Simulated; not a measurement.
# Cu2Cr4O8, LDA: a self-consistent calculation at fixed positions

Program: an electronic-structure code (development build), plane waves with its own PAW datasets. The cell is strained, with displaced atoms. It was generated, and needn't be a real material.

## Input

Lengths are in Å, energies in eV and positions fractional. Keys for the starting density, mixing and convergence are left out.

```yaml
crystal:
  lattice:
    - [-3.083687, 3.109458, 3.931217]
    - [3.068158, -2.978943, 3.818052]
    - [3.179903, 3.075159, -3.830085]
  atoms:
    - { symbol: Cu, position: [0.628624, 0.380436, 0.248726] }
    - { symbol: Cu, position: [0.367236, 0.624188, 0.749241] }
    - { symbol: Cr, position: [0.993762, 0.996993, 0.99255] }
    - { symbol: Cr, position: [0.997884, 0.503763, 0.004493] }
    - { symbol: Cr, position: [0.505014, 0.003522, 0.510038] }
    - { symbol: Cr, position: [0.993633, 0.995779, 0.490022] }
    - { symbol: O, position: [0.798526, 0.252892, 0.542193] }
    - { symbol: O, position: [0.25486, 0.217202, 0.476169] }
    - { symbol: O, position: [0.218211, 0.261737, 0.974369] }
    - { symbol: O, position: [0.251735, 0.788657, 0.029483] }
    - { symbol: O, position: [0.202344, 0.735663, 0.4623] }
    - { symbol: O, position: [0.748266, 0.204877, 0.962826] }
    - { symbol: O, position: [0.773861, 0.747386, 0.029616] }
    - { symbol: O, position: [0.751689, 0.78018, 0.537541] }
kpoints:
  mp_grid: { grid: [4, 4, 4], shift: [0.5, 0.0, 0.0] }
magnetization:
  spin_polarized: false
scf:
  occupations: { method: cold, width: 0.056 }
hamiltonian:
  pseudopotentials: { kind: paw }
  xc: lda
basis:
  ecutwfc: 420
```

## Result

- Free energy: -30843.2392 eV per cell, -2203.0885 eV per atom (its zero depends on the PAW datasets)
- Energy extrapolated to zero smearing: -30843.2370 eV per cell
- Valence electrons: 142
- k-points at the start of the run: 32
- Spin: not polarised

Electrons near each atom are the smooth valence density's integral over a sphere (radii in Å: Cu 1.40, Cr 1.40, O 0.95). The spheres may overlap, only waves up to 11 Å⁻¹ are summed, and the values aren't ionic charges.

| Atom | Electrons |
|---|---|
| Cu 1 | 18.69 |
| Cu 2 | 18.87 |
| Cr 3 | 14.03 |
| Cr 4 | 13.95 |
| Cr 5 | 13.82 |
| Cr 6 | 13.99 |
| O 7 | 5.64 |
| O 8 | 5.64 |
| O 9 | 5.62 |
| O 10 | 5.62 |
| O 11 | 5.64 |
| O 12 | 5.66 |
| O 13 | 5.64 |
| O 14 | 5.65 |

Long-wave Fourier components of the smooth valence density, as its integral over the cell times exp(-iG·r), in electrons:

| h k l | d, Å | Re | Im |
|---|---|---|---|
| 1 0 0 | 4.911 | 5.09 | 1.17 |
| 1 0 -1 | 4.873 | 2.22 | 0.83 |
| 0 1 0 | 4.851 | 2.71 | 0.97 |
| 0 1 -1 | 4.754 | -3.67 | -0.98 |
| 0 0 1 | 4.463 | 0.24 | 0.92 |
| 1 -1 0 | 4.326 | -0.36 | 0.90 |
| 1 1 -1 | 3.873 | 1.86 | -0.31 |
| 1 -1 -1 | 3.123 | 31.1 | 1.35 |
| 1 -1 1 | 3.090 | -31.1 | -1.31 |
| 1 1 0 | 2.955 | 28.0 | 2.29 |
| 2 0 -1 | 2.925 | 28.1 | 0.94 |
| 1 1 -2 | 2.896 | -28.2 | -2.05 |
| 0 2 -1 | 2.848 | -27.8 | 2.16 |
| 0 1 1 | 2.662 | -32.0 | 1.43 |

This state isn't known to be the ground state.
